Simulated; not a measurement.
# Tm2Te2, r2SCAN: a self-consistent calculation at fixed positions

Program: an electronic-structure code (development build), plane waves with its own PAW datasets. The cell is a known structure type with other elements put in, at an estimated volume. It was generated, and needn't be a real material.

## Input

Lengths are in Å, energies in eV and positions fractional. Keys for the starting density, mixing and convergence are left out.

```yaml
crystal:
  lattice:
    - [6.37062015, 3.18531007, 3.18531007]
    - [3.18531007, 6.37062015, 3.18531007]
    - [3.18531007, 3.18531007, 6.37062015]
  atoms:
    - { symbol: Tm, position: [0.0, 0.0, 0.0], spin: 1.0 }
    - { symbol: Tm, position: [0.5, 0.5, 0.5], spin: -1.0 }
    - { symbol: Te, position: [0.25, 0.25, 0.25] }
    - { symbol: Te, position: [0.75, 0.75, 0.75] }
kpoints:
  mp_grid: { grid: [5, 5, 5], shift: [0.5, 0.5, 0.5] }
magnetization:
  spin_polarized: true
scf:
  occupations: { method: fermi_dirac, width: 0.0727 }
hamiltonian:
  pseudopotentials: { kind: paw }
  xc: r2scan
basis:
  ecutwfc: 500
```

## Result

- Free energy: -39842.3865 eV per cell, -9960.5966 eV per atom (its zero depends on the PAW datasets)
- Energy extrapolated to zero smearing: -39842.3461 eV per cell
- Valence electrons: 78
- k-points at the start of the run: 19
- Spin: collinear
- Total spin moment of the cell: about 0.0 μB

Electrons near each atom are the smooth valence density's integral over a sphere (radii in Å: Tm 1.40, Te 1.40). The spheres may overlap, only waves up to 11 Å⁻¹ are summed, and the values aren't ionic charges. The spin moments are the program's own, from other spheres that don't overlap.

| Atom | Electrons | Spin moment, μB |
|---|---|---|
| Tm 1 | 20.78 | 1.22 |
| Tm 2 | 20.78 | -1.22 |
| Te 3 | 14.29 | 0.00 |
| Te 4 | 14.29 | 0.00 |

Long-wave Fourier components of the smooth valence density, as its integral over the cell times exp(-iG·r), in electrons:

| h k l | d, Å | Re | Im |
|---|---|---|---|
| 1 0 1 | 3.678 | 12.8 | 0.00 |
| 1 1 0 | 3.678 | 12.8 | 0.00 |
| 0 1 1 | 3.678 | 12.8 | 0.00 |
| 2 2 2 | 3.678 | 12.8 | 0.00 |
| 1 1 2 | 3.185 | 52.4 | 0.00 |
| 1 2 1 | 3.185 | 52.4 | 0.00 |
| 2 1 1 | 3.185 | 52.4 | 0.00 |
| 0 1 -1 | 2.252 | 39.9 | 0.00 |
| 1 0 -1 | 2.252 | 39.9 | 0.00 |
| 1 -1 0 | 2.252 | 39.9 | 0.00 |
| 2 3 3 | 2.252 | 39.9 | 0.00 |
| 3 2 3 | 2.252 | 39.9 | 0.00 |
| 3 3 2 | 2.252 | 39.9 | 0.00 |
| 0 0 2 | 1.921 | 11.4 | 0.00 |

This state isn't known to be the ground state. An open f shell has many self-consistent states, and a run often ends in a higher one.
